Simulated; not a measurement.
# Pd4Ge2Ca4, r2SCAN: a self-consistent calculation at fixed positions

Program: an electronic-structure code (development build), plane waves with its own PAW datasets. The cell is a slab in vacuum. It was generated, and needn't be a real material.

## Input

Lengths are in Å, energies in eV and positions fractional. Keys for the starting density, mixing and convergence are left out.

```yaml
crystal:
  lattice:
    - [8.23929, 0.0, 0.0]
    - [1.117505, 5.627932, 0.0]
    - [0.0, 0.0, 20.07661935]
  atoms:
    - { symbol: Pd, position: [0.418592, 0.118942, 0.54803713] }
    - { symbol: Pd, position: [0.912013, 0.533047, 0.57662195] }
    - { symbol: Pd, position: [0.915913, 0.030864, 0.55343641] }
    - { symbol: Pd, position: [0.295865, 0.426713, 0.44173952] }
    - { symbol: Ge, position: [0.101084, 0.210445, 0.50311783] }
    - { symbol: Ge, position: [0.648607, 0.745427, 0.54639384] }
    - { symbol: Ca, position: [0.470816, 0.915061, 0.42337805] }
    - { symbol: Ca, position: [0.691057, 0.321202, 0.47034443] }
    - { symbol: Ca, position: [0.958234, 0.777627, 0.43397641] }
    - { symbol: Ca, position: [0.288217, 0.661852, 0.56654256] }
kpoints:
  mp_grid: { grid: [3, 3, 1], shift: [0.5, 0.5, 0.0] }
magnetization:
  spin_polarized: false
scf:
  occupations: { method: fermi_dirac, width: 0.0125 }
  lower_state_search: "off"
hamiltonian:
  pseudopotentials: { kind: paw }
  xc: r2scan
efield:
  axis: 3
  dipole_correction: true
basis:
  ecutwfc: 500
```

## Result

- Free energy: -43836.3496 eV per cell, -4383.6350 eV per atom (its zero depends on the PAW datasets)
- Energy extrapolated to zero smearing: -43836.3463 eV per cell
- Valence electrons: 140
- k-points at the start of the run: 5
- Spin: not polarised

Electrons near each atom are the smooth valence density's integral over a sphere (radii in Å: Pd 1.40, Ge 1.40, Ca 1.40). The spheres may overlap, only waves up to 11 Å⁻¹ are summed, and the values aren't ionic charges.

| Atom | Electrons |
|---|---|
| Pd 1 | 17.31 |
| Pd 2 | 17.28 |
| Pd 3 | 17.38 |
| Pd 4 | 17.27 |
| Ge 5 | 13.10 |
| Ge 6 | 13.01 |
| Ca 7 | 8.43 |
| Ca 8 | 8.45 |
| Ca 9 | 8.37 |
| Ca 10 | 8.36 |

Long-wave Fourier components of the smooth valence density, as its integral over the cell times exp(-iG·r), in electrons:

| h k l | d, Å | Re | Im |
|---|---|---|---|
| 0 0 1 | 20.077 | -130 | 11.0 |
| 0 0 2 | 10.038 | 102 | -20.2 |
| 1 0 0 | 8.082 | 6.64 | -3.88 |
| 1 0 1 | 7.497 | -14.1 | 10.9 |
| 1 0 -1 | 7.497 | 2.13 | -3.28 |
| 0 0 3 | 6.692 | -63.6 | 26.1 |
| 1 0 2 | 6.295 | 18.6 | -15.3 |
| 1 0 -2 | 6.295 | -10.2 | 8.33 |
| 0 1 0 | 5.628 | 0.68 | -5.79 |
| 0 1 1 | 5.419 | -3.75 | 8.86 |
| 0 1 -1 | 5.419 | 0.66 | 5.15 |
| 1 0 3 | 5.154 | -19.5 | 15.9 |
| 1 0 -3 | 5.154 | 15.5 | -9.95 |
| 1 1 0 | 5.109 | -23.1 | 4.30 |

This state isn't known to be the ground state.
